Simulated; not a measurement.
# Ir3S4Cs2, a composed functional: a self-consistent calculation at fixed positions

Program: an electronic-structure code (development build), plane waves with its own PAW datasets. The cell is a known structure type with other elements put in, then strained and with its atoms displaced. It was generated, and needn't be a real material.

## Input

Lengths are in Å, energies in eV and positions fractional. Keys for the starting density, mixing and convergence are left out.

```yaml
crystal:
  lattice:
    - [-5.384611, -0.005615, 3.257156]
    - [5.276211, 0.010934, 3.072927]
    - [-0.043838, 6.698522, 3.170701]
  atoms:
    - { symbol: Ir, position: [0.982473, 0.950221, 0.973572] }
    - { symbol: S, position: [0.77036, 0.104993, 0.213506] }
    - { symbol: S, position: [0.284085, 0.96037, 0.762568] }
    - { symbol: S, position: [0.905407, 0.229503, 0.760817] }
    - { symbol: S, position: [0.084441, 0.719873, 0.238385] }
    - { symbol: Ir, position: [0.897474, 0.419383, 0.9827] }
    - { symbol: Ir, position: [0.528907, 0.009986, 0.988785] }
    - { symbol: Cs, position: [0.656474, 0.655668, 0.687665] }
    - { symbol: Cs, position: [0.367397, 0.327182, 0.330838] }
kpoints:
  mp_grid: { grid: [2, 2, 2], shift: [0, 0, 0] }
magnetization:
  spin_polarized: false
scf:
  occupations: { method: cold, width: 0.169 }
hamiltonian:
  pseudopotentials: { kind: paw }
  xc:
    exchange: pbe
    correlation: pbe
    exx: { coeff: 0.219, omega: 0.154 }
basis:
  ecutwfc: 420
```

## Result

The hybrid ran on the mesh above. Its free energy and density were then corrected to a 4×4×3 mesh, by adding the change that a PBE run showed between the two meshes.

- Free energy: -50771.3539 eV per cell, -5641.2615 eV per atom (its zero depends on the PAW datasets)
- Valence electrons: 93
- k-points at the start of the run: 8
- Spin: not polarised

Electrons near each atom are the smooth valence density's integral over a sphere (radii in Å: Ir 1.40, S 1.32, Cs 1.40). The spheres may overlap, only waves up to 11 Å⁻¹ are summed, and the values aren't ionic charges.

| Atom | Electrons |
|---|---|
| Ir 1 | 16.15 |
| S 2 | 6.02 |
| S 3 | 5.59 |
| S 4 | 5.93 |
| S 5 | 5.29 |
| Ir 6 | 16.60 |
| Ir 7 | 16.30 |
| Cs 8 | 6.72 |
| Cs 9 | 6.72 |

Long-wave Fourier components of the smooth valence density, as its integral over the cell times exp(-iG·r), in electrons:

| h k l | d, Å | Re | Im |
|---|---|---|---|
| 0 0 1 | 6.696 | 41.4 | 5.63 |
| 1 -1 0 | 5.328 | -11.7 | -4.30 |
| 1 0 0 | 5.107 | 11.3 | 13.2 |
| 1 0 1 | 5.107 | 9.03 | 14.6 |
| 0 1 1 | 4.982 | 14.6 | 0.36 |
| 0 1 0 | 4.971 | 16.4 | -5.28 |
| 1 -1 -1 | 4.176 | -17.4 | -2.87 |
| 1 -1 1 | 4.163 | -17.9 | -0.33 |
| 1 0 -1 | 3.472 | 15.1 | 9.68 |
| 1 0 2 | 3.472 | 10.1 | 12.3 |
| 0 1 2 | 3.435 | 13.9 | 0.12 |
| 0 1 -1 | 3.425 | 16.4 | -5.49 |
| 0 0 2 | 3.348 | 15.6 | 7.21 |
| 1 1 1 | 3.164 | 12.0 | -3.57 |

This state isn't known to be the ground state.
